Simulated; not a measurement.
# PbTiO3, PBE +U: a self-consistent calculation at fixed positions

Program: an electronic-structure code (development build), plane waves with its own PAW datasets. The cell is strained, with displaced atoms. It was generated, and needn't be a real material.

## Input

Lengths are in Å, energies in eV and positions fractional. Keys for the starting density, mixing and convergence are left out.

```yaml
crystal:
  lattice:
    - [3.930345, -0.033962, -0.017704]
    - [-0.033962, 3.91899, -0.069274]
    - [-0.017704, -0.069274, 3.832222]
  atoms:
    - { symbol: Pb, position: [0.964751, 0.984678, 0.007933] }
    - { symbol: Ti, position: [0.517531, 0.521132, 0.483744] }
    - { symbol: O, position: [0.020179, 0.494968, 0.497874] }
    - { symbol: O, position: [0.514403, 0.974321, 0.48599] }
    - { symbol: O, position: [0.504942, 0.516398, 0.013313] }
kpoints:
  mp_grid: { grid: [5, 5, 5], shift: [0.5, 0.5, 0.0] }
magnetization:
  spin_polarized: true
scf:
  occupations: { method: gaussian, width: 0.1395 }
hamiltonian:
  pseudopotentials: { kind: paw }
  xc: pbe
  hubbard: { projectors: atomic, sites: [{ species: Ti, l: d, u_eff: 3.87 }] }
basis:
  ecutwfc: 420
```

## Result

- Free energy: -16107.4012 eV per cell, -3221.4802 eV per atom (its zero depends on the PAW datasets)
- Energy extrapolated to zero smearing: -16107.4012 eV per cell
- Valence electrons: 44
- k-points at the start of the run: 63
- Spin: collinear, with every site's spin moment under 0.01 μB

Electrons near each atom are the smooth valence density's integral over a sphere (radii in Å: Pb 1.40, Ti 1.40, O 0.95). The spheres may overlap, only waves up to 11 Å⁻¹ are summed, and the values aren't ionic charges.

| Atom | Electrons |
|---|---|
| Pb 1 | 11.84 |
| Ti 2 | 12.39 |
| O 3 | 5.72 |
| O 4 | 5.77 |
| O 5 | 5.78 |

Eigenvalues of the Hubbard occupation matrices (spin up; spin down):

- Ti 2 3d: 0.30 0.31 0.32 0.49 0.51; 0.30 0.31 0.32 0.49 0.51

Long-wave Fourier components of the smooth valence density, as the integral over the cell of the density times exp(-iG·r), in electrons:

| h k l | d, Å | Re | Im |
|---|---|---|---|
| 1 0 0 | 3.930 | -4.51 | 2.94 |
| 0 1 0 | 3.917 | -4.37 | 3.23 |
| 0 0 1 | 3.830 | -4.30 | -2.26 |
| 1 -1 0 | 2.799 | 9.51 | 3.10 |
| 0 1 -1 | 2.789 | 9.08 | -0.79 |
| 1 0 -1 | 2.756 | 8.80 | -0.01 |
| 1 1 0 | 2.750 | 8.66 | -0.01 |
| 1 0 1 | 2.730 | 9.08 | 2.06 |
| 0 1 1 | 2.691 | 9.17 | 0.03 |
| 1 -1 1 | 2.280 | 10.5 | -1.48 |
| 1 1 -1 | 2.268 | 10.4 | 3.17 |
| 1 -1 -1 | 2.240 | 9.91 | 0.09 |
| 1 1 1 | 2.201 | 9.74 | 1.60 |
| 2 0 0 | 1.965 | 17.1 | -0.73 |

This state isn't known to be the ground state.
